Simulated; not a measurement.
# Cm2O4, PBE +U: a self-consistent calculation at fixed positions

Program: an electronic-structure code (development build), plane waves with its own PAW datasets. The cell is a known structure type with other elements put in, at an estimated volume. It was generated, and needn't be a real material.

## Input

Lengths are in Å, energies in eV and positions fractional. Keys for the starting density, mixing and convergence are left out.

```yaml
crystal:
  lattice:
    - [2.72541718, 2.72541718, 0.0]
    - [-2.72541718, 2.72541718, 0.0]
    - [0.0, 0.0, 5.45083437]
  atoms:
    - { symbol: Cm, position: [0.0, 0.0, 0.0], spin: 6.0 }
    - { symbol: Cm, position: [0.5, 0.5, 0.5], spin: 6.0 }
    - { symbol: O, position: [0.5, 0.0, 0.25] }
    - { symbol: O, position: [0.0, 0.5, 0.75] }
    - { symbol: O, position: [0.5, 0.0, 0.75] }
    - { symbol: O, position: [0.0, 0.5, 0.25] }
kpoints:
  mp_grid: { grid: [5, 5, 4], shift: [0.0, 0.0, 0.0] }
magnetization:
  spin_polarized: true
scf:
  occupations: { method: fermi_dirac, width: 0.0526 }
hamiltonian:
  pseudopotentials: { kind: paw }
  xc: pbe
  hubbard:
    projectors: all-electron-ortho-atomic
    sites: [{ species: Cm, l: f, u_eff: 3.38 }]
basis:
  ecutwfc: 420
```

## Result

- Free energy: -34663.3978 eV per cell, -5777.2330 eV per atom (its zero depends on the PAW datasets)
- Energy extrapolated to zero smearing: -34663.3819 eV per cell
- Valence electrons: 60
- k-points at the start of the run: 18
- Spin: collinear
- Total spin moment of the cell: about 12.0 μB

Electrons near each atom are the smooth valence density's integral over a sphere (radii in Å: Cm 1.40, O 0.95). The spheres may overlap, only waves up to 11 Å⁻¹ are summed, and the values aren't ionic charges. The spin moments are the program's own, from other spheres that don't overlap.

| Atom | Electrons | Spin moment, μB |
|---|---|---|
| Cm 1 | 15.44 | 6.14 |
| Cm 2 | 15.44 | 6.14 |
| O 3 | 5.65 | -0.32 |
| O 4 | 5.65 | -0.32 |
| O 5 | 5.65 | -0.32 |
| O 6 | 5.65 | -0.32 |

Long-wave Fourier components of the smooth valence density, as its integral over the cell times exp(-iG·r), in electrons:

| h k l | d, Å | Re | Im |
|---|---|---|---|
| 0 1 1 | 3.147 | 20.1 | 0.00 |
| 0 1 -1 | 3.147 | 20.1 | 0.00 |
| 1 0 1 | 3.147 | 20.1 | 0.00 |
| 1 0 -1 | 3.147 | 20.1 | 0.00 |
| 0 0 2 | 2.725 | 0.30 | 0.00 |
| 1 1 0 | 2.725 | 0.30 | 0.00 |
| 1 -1 0 | 2.725 | 0.30 | 0.00 |
| 1 1 2 | 1.927 | 21.5 | 0.00 |
| 1 1 -2 | 1.927 | 21.5 | 0.00 |
| 1 -1 2 | 1.927 | 21.5 | 0.00 |
| 1 -1 -2 | 1.927 | 21.5 | 0.00 |
| 0 2 0 | 1.927 | 21.5 | 0.00 |
| 2 0 0 | 1.927 | 21.5 | 0.00 |
| 0 1 3 | 1.643 | 7.00 | 0.00 |

This state isn't known to be the ground state. An open f shell has many self-consistent states, and a run often ends in a higher one.
